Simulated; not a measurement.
# Se4Mo2, r2SCAN: a self-consistent calculation at fixed positions

Program: an electronic-structure code (development build), plane waves with its own PAW datasets. The cell matches entry 2310945 of the Crystallography Open Database, at 1.001 times its volume per atom.

## Input

Lengths are in Å, energies in eV and positions fractional. Keys for the starting density, mixing and convergence are left out.

```yaml
crystal:
  lattice:
    - [1.644731, 2.848756, 0.0]
    - [-1.644731, 2.848756, 0.0]
    - [0.0, 0.0, 12.905736]
  atoms:
    - { symbol: Se, position: [0.3333, 0.3334, 0.625] }
    - { symbol: Se, position: [0.6666, 0.6667, 0.125] }
    - { symbol: Se, position: [0.3333, 0.3334, 0.875] }
    - { symbol: Se, position: [0.6667, 0.6667, 0.375] }
    - { symbol: Mo, position: [0.3333, 0.3334, 0.25] }
    - { symbol: Mo, position: [0.6666, 0.6667, 0.75] }
kpoints:
  mp_grid: { grid: [6, 6, 2], shift: [0.0, 0.0, 0.5] }
magnetization:
  spin_polarized: false
scf:
  occupations: { method: fermi_dirac }
  lower_state_search: "off"
hamiltonian:
  pseudopotentials: { kind: paw }
  xc: r2scan
basis:
  ecutwfc: 500
```

## Result

- Free energy: -31852.0627 eV per cell, -5308.6771 eV per atom (its zero depends on the PAW datasets)
- Energy extrapolated to zero smearing: -31852.0621 eV per cell
- Valence electrons: 92
- k-points at the start of the run: 36
- Spin: not polarised

Electrons near each atom are the smooth valence density's integral over a sphere (radii in Å: Se 1.40, Mo 1.40). The spheres may overlap, only waves up to 11 Å⁻¹ are summed, and the values aren't ionic charges.

| Atom | Electrons |
|---|---|
| Se 1 | 15.28 |
| Se 2 | 15.28 |
| Se 3 | 15.28 |
| Se 4 | 15.28 |
| Mo 5 | 12.91 |
| Mo 6 | 12.91 |

Long-wave Fourier components of the smooth valence density, as its integral over the cell times exp(-iG·r), in electrons:

| h k l | d, Å | Re | Im |
|---|---|---|---|
| 0 0 2 | 6.453 | -24.1 | 0.00 |
| 0 0 4 | 3.226 | -28.9 | 0.00 |
| 0 1 0 | 2.849 | -28.4 | 0.01 |
| 1 0 0 | 2.849 | -28.4 | -0.01 |
| 1 1 0 | 2.849 | -28.4 | 0.00 |
| 0 1 1 | 2.782 | 13.1 | 0.00 |
| 0 1 -1 | 2.782 | -13.1 | 0.00 |
| 1 0 1 | 2.782 | 13.1 | 0.00 |
| 1 0 -1 | 2.782 | -13.1 | 0.00 |
| 1 1 1 | 2.782 | -13.1 | 0.00 |
| 1 1 -1 | 2.782 | 13.1 | -0.01 |
| 0 1 2 | 2.606 | 6.49 | 0.00 |
| 0 1 -2 | 2.606 | 6.49 | 0.00 |
| 1 0 2 | 2.606 | 6.49 | 0.01 |

This state isn't known to be the ground state.
